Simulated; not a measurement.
# O8CsRb3Li2V2, r2SCAN: a self-consistent calculation at fixed positions

Program: an electronic-structure code (development build), plane waves with its own PAW datasets. The cell is a crystal's, with a point defect. It was generated, and needn't be a real material.

## Input

Lengths are in Å, energies in eV and positions fractional. Keys for the starting density, mixing and convergence are left out.

```yaml
crystal:
  lattice:
    - [5.992992, 0.048002, -0.070163]
    - [2.948727, -5.989268, -0.084676]
    - [0.094677, -0.067248, -8.344771]
  atoms:
    - { symbol: O, position: [0.106619, 0.301119, 0.714127] }
    - { symbol: O, position: [0.877718, 0.713924, 0.218834] }
    - { symbol: O, position: [0.590552, 0.277036, 0.719062] }
    - { symbol: O, position: [0.41422, 0.693167, 0.221631] }
    - { symbol: Cs, position: [0.379004, 0.206232, 0.045052] }
    - { symbol: Rb, position: [0.603089, 0.783609, 0.539162] }
    - { symbol: O, position: [0.37974, 0.261751, 0.405953] }
    - { symbol: O, position: [0.624894, 0.729221, 0.908063] }
    - { symbol: Li, position: [0.831589, 0.392007, 0.83064] }
    - { symbol: Li, position: [0.19013, 0.602047, 0.323099] }
    - { symbol: O, position: [0.167642, 0.664371, 0.582007] }
    - { symbol: O, position: [0.835344, 0.335395, 0.078377] }
    - { symbol: Rb, position: [0.947747, 0.113879, 0.397015] }
    - { symbol: Rb, position: [0.070893, 0.862711, 0.909694] }
    - { symbol: V, position: [0.291867, 0.381722, 0.608539] }
    - { symbol: V, position: [0.686517, 0.62741, 0.120346] }
kpoints:
  mp_grid: { grid: [4, 3, 2], shift: [0.5, 0.5, 0.0] }
magnetization:
  spin_polarized: false
scf:
  occupations: { method: methfessel_paxton, width: 0.1172 }
  lower_state_search: "off"
hamiltonian:
  pseudopotentials: { kind: paw }
  xc: r2scan
basis:
  ecutwfc: 500
```

## Result

- Free energy: -26329.5924 eV per cell, -1645.5995 eV per atom (its zero depends on the PAW datasets)
- Energy extrapolated to zero smearing: -26329.5924 eV per cell
- Valence electrons: 116
- k-points at the start of the run: 12
- Spin: not polarised

Electrons near each atom are the smooth valence density's integral over a sphere (radii in Å: O 0.95, Cs 1.40, Rb 1.40, Li 1.40, V 1.40). The spheres may overlap, only waves up to 11 Å⁻¹ are summed, and the values aren't ionic charges.

| Atom | Electrons |
|---|---|
| O 1 | 5.79 |
| O 2 | 5.72 |
| O 3 | 5.59 |
| O 4 | 5.73 |
| Cs 5 | 6.70 |
| Rb 6 | 7.46 |
| O 7 | 5.62 |
| O 8 | 5.61 |
| Li 9 | 3.53 |
| Li 10 | 3.47 |
| O 11 | 5.71 |
| O 12 | 5.66 |
| Rb 13 | 7.45 |
| Rb 14 | 7.45 |
| V 15 | 14.23 |
| V 16 | 14.15 |

Long-wave Fourier components of the smooth valence density, as its integral over the cell times exp(-iG·r), in electrons:

| h k l | d, Å | Re | Im |
|---|---|---|---|
| 0 0 1 | 8.342 | -0.61 | -1.40 |
| 0 1 0 | 6.012 | -19.8 | 1.46 |
| 1 0 0 | 5.397 | -6.04 | -0.81 |
| 1 1 0 | 5.328 | -8.90 | -0.94 |
| 0 1 1 | 4.916 | 14.3 | 10.6 |
| 0 1 -1 | 4.840 | -13.9 | 11.1 |
| 1 0 1 | 4.560 | 11.8 | 21.6 |
| 1 1 1 | 4.548 | -9.42 | -22.2 |
| 1 0 -1 | 4.504 | -10.8 | 19.4 |
| 1 1 -1 | 4.434 | 11.6 | -20.1 |
| 0 0 2 | 4.171 | 3.51 | -17.8 |
| 0 1 2 | 3.454 | 6.28 | 21.6 |
| 0 1 -2 | 3.401 | 5.59 | -19.8 |
| 1 -1 0 | 3.357 | 18.5 | 2.87 |

This state isn't known to be the ground state.
